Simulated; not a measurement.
# NbF6Rb2, a composed functional: a self-consistent calculation at fixed positions

Program: an electronic-structure code (development build), plane waves with its own PAW datasets. The cell is a slab in vacuum. It was generated, and needn't be a real material.

## Input

Lengths are in Å, energies in eV and positions fractional. Keys for the starting density, mixing and convergence are left out.

```yaml
crystal:
  lattice:
    - [6.152744, 0.0, 0.0]
    - [0.027019, -4.875363, 0.0]
    - [0.0, 0.0, 20.4497206]
  atoms:
    - { symbol: Nb, position: [0.252802, 0.999148, 0.49300701] }
    - { symbol: F, position: [0.248915, 0.185758, 0.42312777] }
    - { symbol: F, position: [0.505845, 0.249149, 0.53821293] }
    - { symbol: F, position: [0.037153, 0.215466, 0.55013251] }
    - { symbol: F, position: [0.22194, 0.809865, 0.57919267] }
    - { symbol: F, position: [0.469718, 0.80645, 0.45734403] }
    - { symbol: F, position: [0.015072, 0.8619, 0.4609727] }
    - { symbol: Rb, position: [0.762155, 0.671177, 0.5843464] }
    - { symbol: Rb, position: [0.732325, 0.319259, 0.4156536] }
kpoints:
  mp_grid: { grid: [3, 4, 1], shift: [0.0, 0.0, 0.0] }
magnetization:
  spin_polarized: false
scf:
  occupations: { method: gaussian, width: 0.1128 }
  lower_state_search: "off"
hamiltonian:
  pseudopotentials: { kind: paw }
  xc:
    exchange: { pbe: { weight: 1.0, kappa: 0.892, mu: 0.2508 } }
    correlation: { pbe: { weight: 1.0, beta: 0.0735 } }
efield:
  axis: 3
  dipole_correction: true
basis:
  ecutwfc: 420
```

## Result

- Free energy: -16015.4779 eV per cell, -1779.4975 eV per atom (its zero depends on the PAW datasets)
- Energy extrapolated to zero smearing: -16015.4527 eV per cell
- Valence electrons: 73
- k-points at the start of the run: 7
- Spin: not polarised

Electrons near each atom are the smooth valence density's integral over a sphere (radii in Å: Nb 1.40, F 0.96, Rb 1.40). The spheres may overlap, only waves up to 11 Å⁻¹ are summed, and the values aren't ionic charges.

| Atom | Electrons |
|---|---|
| Nb 1 | 13.27 |
| F 2 | 6.91 |
| F 3 | 6.69 |
| F 4 | 6.72 |
| F 5 | 6.72 |
| F 6 | 6.83 |
| F 7 | 6.87 |
| Rb 8 | 7.44 |
| Rb 9 | 7.44 |

Long-wave Fourier components of the smooth valence density, as its integral over the cell times exp(-iG·r), in electrons:

| h k l | d, Å | Re | Im |
|---|---|---|---|
| 0 0 1 | 20.450 | -67.1 | -0.16 |
| 0 0 2 | 10.225 | 51.4 | 0.23 |
| 0 0 3 | 6.817 | -30.7 | -0.47 |
| 1 0 0 | 6.153 | 0.71 | -13.1 |
| 1 0 1 | 5.892 | -0.89 | 15.0 |
| 1 0 -1 | 5.892 | -0.10 | 11.4 |
| 1 0 2 | 5.272 | 0.79 | -16.2 |
| 1 0 -2 | 5.272 | -0.96 | -10.2 |
| 0 0 4 | 5.112 | 10.3 | 1.06 |
| 0 1 0 | 4.875 | 16.6 | -1.96 |
| 0 1 1 | 4.742 | -21.3 | 0.07 |
| 0 1 -1 | 4.742 | -11.4 | 3.63 |
| 1 0 3 | 4.567 | -0.55 | 15.8 |
| 1 0 -3 | 4.567 | 2.33 | 9.09 |

This state isn't known to be the ground state.
